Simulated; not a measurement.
# P2Co2Nb8, PBE: a self-consistent calculation at fixed positions

Program: an electronic-structure code (development build), plane waves with its own PAW datasets. The cell is disordered. It was generated, and needn't be a real material.

## Input

Lengths are in Å, energies in eV and positions fractional. Keys for the starting density, mixing and convergence are left out.

```yaml
crystal:
  lattice:
    - [7.882116, -0.447445, -0.106708]
    - [-1.069567, 4.645536, -0.095771]
    - [-0.568804, 1.770823, 5.721887]
  atoms:
    - { symbol: P, position: [0.083369, 0.59599, 0.877256] }
    - { symbol: P, position: [0.623783, 0.609193, 0.309897] }
    - { symbol: Co, position: [0.011418, 0.389113, 0.586078] }
    - { symbol: Co, position: [0.912397, 0.850482, 0.462229] }
    - { symbol: Nb, position: [0.656421, 0.526929, 0.73933] }
    - { symbol: Nb, position: [0.213681, 0.211431, 0.391413] }
    - { symbol: Nb, position: [0.689012, 0.12207, 0.513468] }
    - { symbol: Nb, position: [0.516105, 0.050233, 0.103597] }
    - { symbol: Nb, position: [0.842323, 0.09767, 0.951323] }
    - { symbol: Nb, position: [0.889594, 0.542239, 0.17287] }
    - { symbol: Nb, position: [0.358759, 0.7319, 0.517426] }
    - { symbol: Nb, position: [0.376257, 0.528077, 0.985682] }
kpoints:
  mp_grid: { grid: [3, 4, 3], shift: [0.0, 0.5, 0.0] }
magnetization:
  spin_polarized: false
scf:
  occupations: { method: fermi_dirac }
  lower_state_search: "off"
hamiltonian:
  pseudopotentials: { kind: paw }
  xc: pbe
basis:
  ecutwfc: 420
```

## Result

- Free energy: -48176.9084 eV per cell, -4014.7424 eV per atom (its zero depends on the PAW datasets)
- Energy extrapolated to zero smearing: -48176.6959 eV per cell
- Valence electrons: 148
- k-points at the start of the run: 18
- Spin: not polarised

Electrons near each atom are the smooth valence density's integral over a sphere (radii in Å: P 1.39, Co 1.39, Nb 1.40). The spheres may overlap, only waves up to 11 Å⁻¹ are summed, and the values aren't ionic charges.

| Atom | Electrons |
|---|---|
| P 1 | 4.92 |
| P 2 | 5.18 |
| Co 3 | 17.16 |
| Co 4 | 16.93 |
| Nb 5 | 11.69 |
| Nb 6 | 11.39 |
| Nb 7 | 11.82 |
| Nb 8 | 11.73 |
| Nb 9 | 11.60 |
| Nb 10 | 11.73 |
| Nb 11 | 11.59 |
| Nb 12 | 11.72 |

Long-wave Fourier components of the smooth valence density, as its integral over the cell times exp(-iG·r), in electrons:

| h k l | d, Å | Re | Im |
|---|---|---|---|
| 1 0 0 | 7.574 | 10.5 | 18.4 |
| 0 0 1 | 5.754 | -23.0 | -2.26 |
| 1 0 -1 | 4.689 | -15.8 | -0.07 |
| 1 0 1 | 4.481 | -23.7 | 2.40 |
| 0 1 0 | 4.413 | -10.6 | -2.82 |
| 1 -1 0 | 4.324 | -5.78 | 15.0 |
| 1 -1 -1 | 4.066 | 7.45 | 1.64 |
| 0 1 1 | 4.064 | -2.79 | -16.4 |
| 2 0 0 | 3.787 | 9.43 | 19.3 |
| 1 1 0 | 3.448 | -5.25 | 4.90 |
| 2 -1 0 | 3.325 | 14.4 | -2.70 |
| 2 -1 -1 | 3.239 | 8.27 | 8.02 |
| 1 1 1 | 3.237 | 13.7 | 18.0 |
| 2 0 -1 | 3.234 | -10.7 | 6.32 |

This state isn't known to be the ground state.
